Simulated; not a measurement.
# Pb2Co4O8, r2SCAN: a self-consistent calculation at fixed positions

Program: an electronic-structure code (development build), plane waves with its own PAW datasets. The cell is a known structure type with other elements put in, at an estimated volume, with no exact symmetry. It was generated, and needn't be a real material.

## Input

Lengths are in Å, energies in eV and positions fractional. Keys for the starting density, mixing and convergence are left out.

```yaml
crystal:
  lattice:
    - [2.7010325, 0.0, 4.31656182]
    - [0.0, 8.10662277, 0.0]
    - [-2.39172259, 0.0, 4.31656182]
  atoms:
    - { symbol: Pb, position: [0.0599, 0.25, 0.9703] }
    - { symbol: Pb, position: [0.947, 0.7501, 0.027] }
    - { symbol: Co, position: [0.3488, 0.0535, 0.3639] }
    - { symbol: Co, position: [0.6585, 0.9486, 0.7095] }
    - { symbol: Co, position: [0.6576, 0.5523, 0.7098] }
    - { symbol: Co, position: [0.3478, 0.4476, 0.364] }
    - { symbol: O, position: [0.3684, 0.0607, 0.0031] }
    - { symbol: O, position: [0.3668, 0.4426, 0.9999] }
    - { symbol: O, position: [0.0042, 0.9985, 0.6711] }
    - { symbol: O, position: [0.001, 0.5028, 0.6714] }
    - { symbol: O, position: [0.6349, 0.8408, 0.3663] }
    - { symbol: O, position: [0.6399, 0.5608, 0.3643] }
    - { symbol: O, position: [0.6242, 0.7523, 0.8641] }
    - { symbol: O, position: [0.3868, 0.2494, 0.4838] }
kpoints:
  mp_grid: { grid: [4, 3, 4], shift: [0.0, 0.0, 0.0] }
magnetization:
  spin_polarized: false
scf:
  occupations: { method: fermi_dirac }
  lower_state_search: "off"
hamiltonian:
  pseudopotentials: { kind: paw }
  xc: r2scan
basis:
  ecutwfc: 500
```

## Result

- Free energy: -48904.1453 eV per cell, -3493.1532 eV per atom (its zero depends on the PAW datasets)
- Energy extrapolated to zero smearing: -48903.9872 eV per cell
- Valence electrons: 144
- k-points at the start of the run: 26
- Spin: not polarised

Electrons near each atom are the smooth valence density's integral over a sphere (radii in Å: Pb 1.40, Co 1.39, O 0.95). The spheres may overlap, only waves up to 11 Å⁻¹ are summed, and the values aren't ionic charges.

| Atom | Electrons |
|---|---|
| Pb 1 | 12.02 |
| Pb 2 | 12.54 |
| Co 3 | 18.10 |
| Co 4 | 18.30 |
| Co 5 | 18.72 |
| Co 6 | 18.61 |
| O 7 | 5.82 |
| O 8 | 5.82 |
| O 9 | 5.79 |
| O 10 | 5.79 |
| O 11 | 5.82 |
| O 12 | 5.81 |
| O 13 | 5.82 |
| O 14 | 5.83 |

Long-wave Fourier components of the smooth valence density, as its integral over the cell times exp(-iG·r), in electrons:

| h k l | d, Å | Re | Im |
|---|---|---|---|
| 0 1 0 | 8.107 | -2.17 | 2.87 |
| 1 0 0 | 4.455 | -24.8 | 0.49 |
| 0 0 1 | 4.317 | -9.68 | 10.9 |
| 1 0 1 | 4.317 | -9.46 | 11.3 |
| 0 2 0 | 4.053 | 34.4 | 0.74 |
| 1 1 0 | 3.904 | -34.3 | -2.06 |
| 1 -1 0 | 3.904 | 36.4 | -0.76 |
| 0 1 1 | 3.811 | -10.9 | 5.72 |
| 0 1 -1 | 3.811 | 13.3 | 2.83 |
| 1 1 1 | 3.810 | 11.4 | -3.28 |
| 1 -1 1 | 3.810 | -15.4 | 3.91 |
| 1 2 0 | 2.998 | -26.9 | -3.77 |
| 1 -2 0 | 2.998 | -24.9 | -2.55 |
| 0 2 1 | 2.955 | -28.6 | 7.40 |

This state isn't known to be the ground state.
